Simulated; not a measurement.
# I2Na4F, r2SCAN: a self-consistent calculation at fixed positions

Program: an electronic-structure code (development build), plane waves with its own PAW datasets. The cell is a known structure type with other elements put in, then strained and with its atoms displaced. It was generated, and needn't be a real material.

## Input

Lengths are in Å, energies in eV and positions fractional. Keys for the starting density, mixing and convergence are left out.

```yaml
crystal:
  lattice:
    - [0.011514, 4.682803, -0.013371]
    - [4.654579, 0.011514, 0.009709]
    - [2.316418, 2.370058, -7.990157]
  atoms:
    - { symbol: I, position: [0.360526, 0.367154, 0.285715] }
    - { symbol: I, position: [0.624202, 0.623776, 0.715714] }
    - { symbol: Na, position: [0.142091, 0.15265, 0.691605] }
    - { symbol: Na, position: [0.845287, 0.86105, 0.307696] }
    - { symbol: Na, position: [0.498513, 0.996494, 0.002072] }
    - { symbol: Na, position: [0.011261, 0.482468, 0.002051] }
    - { symbol: F, position: [0.021827, 0.017785, 0.995174] }
kpoints:
  mp_grid: { grid: [4, 4, 3], shift: [0.5, 0.0, 0.5] }
magnetization:
  spin_polarized: false
scf:
  occupations: { method: fermi_dirac }
  lower_state_search: "off"
hamiltonian:
  pseudopotentials: { kind: paw }
  xc: r2scan
basis:
  ecutwfc: 500
```

## Result

- Free energy: -21827.4090 eV per cell, -3118.2013 eV per atom (its zero depends on the PAW datasets)
- Energy extrapolated to zero smearing: -21827.3668 eV per cell
- Valence electrons: 77
- k-points at the start of the run: 24
- Spin: not polarised

Electrons near each atom are the smooth valence density's integral over a sphere (radii in Å: I 1.40, Na 1.40, F 0.96). The spheres may overlap, only waves up to 11 Å⁻¹ are summed, and the values aren't ionic charges.

| Atom | Electrons |
|---|---|
| I 1 | 15.15 |
| I 2 | 15.15 |
| Na 3 | 8.24 |
| Na 4 | 8.24 |
| Na 5 | 8.33 |
| Na 6 | 8.36 |
| F 7 | 6.73 |

Long-wave Fourier components of the smooth valence density, as its integral over the cell times exp(-iG·r), in electrons:

| h k l | d, Å | Re | Im |
|---|---|---|---|
| 0 0 1 | 7.988 | 10.8 | 0.00 |
| 1 0 1 | 4.501 | -0.64 | -1.61 |
| 1 0 0 | 4.487 | -2.52 | -1.98 |
| 0 1 0 | 4.474 | -2.66 | -2.30 |
| 0 1 1 | 4.464 | -0.26 | -1.87 |
| 0 0 2 | 3.994 | -12.6 | 0.15 |
| 1 0 2 | 3.527 | 13.4 | -0.80 |
| 0 1 -1 | 3.512 | 12.1 | -0.21 |
| 1 0 -1 | 3.507 | 12.2 | -1.03 |
| 0 1 2 | 3.497 | 13.5 | 0.02 |
| 1 1 1 | 3.309 | 27.2 | -0.04 |
| 1 -1 0 | 3.293 | 27.7 | 2.74 |
| 1 1 2 | 3.058 | -21.2 | -1.70 |
| 1 1 0 | 3.056 | -12.9 | -1.96 |

This state isn't known to be the ground state.
